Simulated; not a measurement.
# Os2, PBE: a self-consistent calculation at fixed positions

Program: an electronic-structure code (development build), plane waves with its own PAW datasets. The cell matches entry 8104267 of the Crystallography Open Database, at 0.971 times its volume per atom.

## Input

Lengths are in Å, energies in eV and positions fractional. Keys for the starting density, mixing and convergence are left out.

```yaml
crystal:
  lattice:
    - [2.703382, 0.0, 0.0]
    - [-1.351691, 2.341201, 0.0]
    - [0.0, 0.0, 4.268685]
  atoms:
    - { symbol: Os, position: [0.3333, 0.6667, 0.25] }
    - { symbol: Os, position: [0.6666, 0.3333, 0.75] }
kpoints:
  mp_grid: { grid: [8, 8, 4], shift: [0.0, 0.0, 0.5] }
magnetization:
  spin_polarized: false
scf:
  occupations: { method: fermi_dirac }
  lower_state_search: "off"
hamiltonian:
  pseudopotentials: { kind: paw }
  xc: pbe
basis:
  ecutwfc: 420
```

## Result

- Free energy: -22769.0284 eV per cell, -11384.5142 eV per atom (its zero depends on the PAW datasets)
- Energy extrapolated to zero smearing: -22769.0129 eV per cell
- Valence electrons: 32
- k-points at the start of the run: 42
- Spin: not polarised

Electrons near each atom are the smooth valence density's integral over a sphere (radii in Å: Os 1.40). The spheres may overlap, only waves up to 11 Å⁻¹ are summed, and the values aren't ionic charges.

| Atom | Electrons |
|---|---|
| Os 1 | 15.35 |
| Os 2 | 15.35 |

Long-wave Fourier components of the smooth valence density, as its integral over the cell times exp(-iG·r), in electrons:

| h k l | d, Å | Re | Im |
|---|---|---|---|
| 0 1 0 | 2.341 | -6.61 | 0.00 |
| 1 0 0 | 2.341 | -6.61 | 0.00 |
| 1 -1 0 | 2.341 | -6.61 | 0.00 |
| 0 0 2 | 2.134 | -11.4 | 0.00 |
| 0 1 1 | 2.053 | 9.19 | 0.00 |
| 0 1 -1 | 2.053 | -9.19 | 0.00 |
| 1 0 1 | 2.053 | -9.19 | 0.00 |
| 1 0 -1 | 2.053 | 9.19 | 0.00 |
| 1 -1 1 | 2.053 | 9.19 | 0.00 |
| 1 -1 -1 | 2.053 | -9.19 | 0.00 |
| 0 1 2 | 1.577 | 2.96 | 0.00 |
| 0 1 -2 | 1.577 | 2.96 | 0.00 |
| 1 0 2 | 1.577 | 2.96 | 0.00 |
| 1 0 -2 | 1.577 | 2.96 | 0.00 |

This state isn't known to be the ground state.
